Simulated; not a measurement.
# Rh2Bi4, r2SCAN: a self-consistent calculation at fixed positions

Program: an electronic-structure code (development build), plane waves with its own PAW datasets. The cell is a known structure type with other elements put in, then strained and with its atoms displaced. It was generated, and needn't be a real material.

## Input

Lengths are in Å, energies in eV and positions fractional. Keys for the starting density, mixing and convergence are left out.

```yaml
crystal:
  lattice:
    - [-3.3739, 3.43313, 2.946474]
    - [3.448115, -3.415108, 3.010329]
    - [3.344678, 3.385887, -2.925996]
  atoms:
    - { symbol: Rh, position: [0.211018, 0.259403, 0.049508] }
    - { symbol: Rh, position: [0.758446, 0.800392, 0.962294] }
    - { symbol: Bi, position: [0.645078, 0.135956, 0.806885] }
    - { symbol: Bi, position: [0.158886, 0.375697, 0.490004] }
    - { symbol: Bi, position: [0.331873, 0.811316, 0.119354] }
    - { symbol: Bi, position: [0.824895, 0.631424, 0.508788] }
kpoints:
  mp_grid: { grid: [4, 4, 4], shift: [0.5, 0.0, 0.5] }
magnetization:
  spin_polarized: false
scf:
  occupations: { method: fermi_dirac }
  lower_state_search: "off"
hamiltonian:
  pseudopotentials: { kind: paw }
  xc: r2scan
basis:
  ecutwfc: 500
```

## Result

- Free energy: -62473.3289 eV per cell, -10412.2215 eV per atom (its zero depends on the PAW datasets)
- Energy extrapolated to zero smearing: -62473.2628 eV per cell
- Valence electrons: 94
- k-points at the start of the run: 32
- Spin: not polarised

Electrons near each atom are the smooth valence density's integral over a sphere (radii in Å: Rh 1.40, Bi 1.40). The spheres may overlap, only waves up to 11 Å⁻¹ are summed, and the values aren't ionic charges.

| Atom | Electrons |
|---|---|
| Rh 1 | 16.43 |
| Rh 2 | 16.46 |
| Bi 3 | 12.92 |
| Bi 4 | 12.98 |
| Bi 5 | 12.88 |
| Bi 6 | 12.92 |

Long-wave Fourier components of the smooth valence density, as its integral over the cell times exp(-iG·r), in electrons:

| h k l | d, Å | Re | Im |
|---|---|---|---|
| 1 -1 0 | 4.833 | 10.8 | 10.5 |
| 0 0 1 | 4.791 | 16.7 | 1.79 |
| 0 1 0 | 4.534 | -0.42 | 1.57 |
| 1 0 0 | 4.499 | 2.86 | 0.07 |
| 0 1 -1 | 4.472 | 17.6 | -1.44 |
| 1 0 -1 | 4.423 | 9.73 | -0.28 |
| 1 -1 1 | 3.409 | 9.00 | 4.07 |
| 1 -1 -1 | 3.396 | 5.66 | 10.1 |
| 1 1 -1 | 2.978 | 12.2 | 1.47 |
| 1 -2 0 | 2.737 | -17.3 | 1.54 |
| 0 1 1 | 2.728 | 19.4 | 5.93 |
| 1 -2 1 | 2.726 | 25.2 | 4.22 |
| 1 0 1 | 2.724 | -23.8 | -4.80 |
| 2 -1 0 | 2.714 | 24.8 | 2.81 |

This state isn't known to be the ground state.
